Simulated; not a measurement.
# INb, r2SCAN: a self-consistent calculation at fixed positions

Program: an electronic-structure code (development build), plane waves with its own PAW datasets. The cell is a known structure type with other elements put in, then strained and with its atoms displaced. It was generated, and needn't be a real material.

## Input

Lengths are in Å, energies in eV and positions fractional. Keys for the starting density, mixing and convergence are left out.

```yaml
crystal:
  lattice:
    - [0.022474, 3.010045, 3.084547]
    - [3.113107, 0.087475, 3.019547]
    - [3.145172, 2.97711, 0.055409]
  atoms:
    - { symbol: I, position: [0.513275, 0.517759, 0.48192] }
    - { symbol: Nb, position: [0.988572, 0.969956, 0.018038] }
kpoints:
  mp_grid: { grid: [5, 5, 5], shift: [0.5, 0.0, 0.0] }
magnetization:
  spin_polarized: false
scf:
  occupations: { method: fermi_dirac }
  lower_state_search: "off"
hamiltonian:
  pseudopotentials: { kind: paw }
  xc: r2scan
basis:
  ecutwfc: 500
```

## Result

- Free energy: -12089.0049 eV per cell, -6044.5024 eV per atom (its zero depends on the PAW datasets)
- Energy extrapolated to zero smearing: -12088.9242 eV per cell
- Valence electrons: 30
- k-points at the start of the run: 63
- Spin: not polarised

Electrons near each atom are the smooth valence density's integral over a sphere (radii in Å: I 1.40, Nb 1.40). The spheres may overlap, only waves up to 11 Å⁻¹ are summed, and the values aren't ionic charges.

| Atom | Electrons |
|---|---|
| I 1 | 15.16 |
| Nb 2 | 11.15 |

Long-wave Fourier components of the smooth valence density, as its integral over the cell times exp(-iG·r), in electrons:

| h k l | d, Å | Re | Im |
|---|---|---|---|
| 1 1 1 | 3.562 | -3.51 | 2.16 |
| 1 0 0 | 3.527 | -3.45 | 1.55 |
| 0 0 1 | 3.472 | -3.41 | -2.22 |
| 0 1 0 | 3.424 | -3.51 | 2.76 |
| 0 1 1 | 3.118 | 17.4 | 0.56 |
| 1 1 0 | 3.022 | 16.5 | -0.16 |
| 1 0 1 | 2.948 | 16.5 | 0.02 |
| 1 0 -1 | 2.174 | 11.4 | -0.59 |
| 1 2 1 | 2.166 | 11.2 | 0.08 |
| 1 1 2 | 2.162 | 11.5 | 0.38 |
| 2 1 1 | 2.154 | 11.2 | -0.23 |
| 1 -1 0 | 2.123 | 11.2 | -0.30 |
| 0 1 -1 | 2.069 | 10.4 | -0.30 |
| 1 2 2 | 1.880 | -2.68 | 1.22 |

This state isn't known to be the ground state.
